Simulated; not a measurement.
# P2Fe2Se6, r2SCAN: a self-consistent calculation at fixed positions

Program: an electronic-structure code (development build), plane waves with its own PAW datasets. The cell is strained, with displaced atoms. It was generated, and needn't be a real material.

## Input

Lengths are in Å, energies in eV and positions fractional. Keys for the starting density, mixing and convergence are left out.

```yaml
crystal:
  lattice:
    - [6.111703, 0.073895, -0.069887]
    - [-2.991856, 5.345624, 0.021999]
    - [-3.108144, 1.741497, 6.586471]
  atoms:
    - { symbol: P, position: [0.531972, 0.424433, 0.686377] }
    - { symbol: Fe, position: [0.854272, 0.184384, 0.499018] }
    - { symbol: Fe, position: [0.161403, 0.828192, 0.509023] }
    - { symbol: Se, position: [0.563745, 0.081808, 0.740954] }
    - { symbol: Se, position: [0.92589, 0.750378, 0.718364] }
    - { symbol: Se, position: [0.20772, 0.427568, 0.765653] }
    - { symbol: P, position: [0.444066, 0.543826, 0.337057] }
    - { symbol: Se, position: [0.450929, 0.939759, 0.237622] }
    - { symbol: Se, position: [0.09265, 0.188082, 0.260142] }
    - { symbol: Se, position: [0.79007, 0.584561, 0.250134] }
kpoints:
  mp_grid: { grid: [4, 4, 3], shift: [0.0, 0.5, 0.0] }
magnetization:
  spin_polarized: false
scf:
  occupations: { method: cold, width: 0.1147 }
  lower_state_search: "off"
hamiltonian:
  pseudopotentials: { kind: paw }
  xc: r2scan
basis:
  ecutwfc: 500
```

## Result

- Free energy: -43358.2066 eV per cell, -4335.8207 eV per atom (its zero depends on the PAW datasets)
- Energy extrapolated to zero smearing: -43358.2066 eV per cell
- Valence electrons: 138
- k-points at the start of the run: 24
- Spin: not polarised

Electrons near each atom are the smooth valence density's integral over a sphere (radii in Å: P 1.39, Fe 1.40, Se 1.40). The spheres may overlap, only waves up to 11 Å⁻¹ are summed, and the values aren't ionic charges.

| Atom | Electrons |
|---|---|
| P 1 | 5.06 |
| Fe 2 | 15.37 |
| Fe 3 | 15.77 |
| Se 4 | 15.27 |
| Se 5 | 15.17 |
| Se 6 | 15.05 |
| P 7 | 4.82 |
| Se 8 | 15.05 |
| Se 9 | 15.12 |
| Se 10 | 15.02 |

Long-wave Fourier components of the smooth valence density, as its integral over the cell times exp(-iG·r), in electrons:

| h k l | d, Å | Re | Im |
|---|---|---|---|
| 0 0 1 | 6.554 | -35.1 | 0.68 |
| 0 1 0 | 5.196 | 11.9 | -0.80 |
| 1 0 0 | 5.150 | 14.6 | -1.43 |
| 1 -1 -1 | 5.103 | 9.28 | 9.76 |
| 1 0 -1 | 4.756 | -18.5 | -2.73 |
| 0 1 1 | 4.712 | -10.5 | -6.95 |
| 1 -1 0 | 4.604 | -11.8 | -4.69 |
| 0 1 -1 | 3.638 | -9.53 | 4.33 |
| 1 -1 -2 | 3.623 | -0.02 | 0.38 |
| 1 0 1 | 3.586 | -12.3 | -0.29 |
| 0 0 2 | 3.277 | -45.3 | -4.64 |
| 1 0 -2 | 3.206 | 7.74 | -0.24 |
| 0 1 2 | 3.169 | 14.3 | -4.67 |
| 1 1 0 | 3.126 | -11.2 | -0.18 |

This state isn't known to be the ground state.
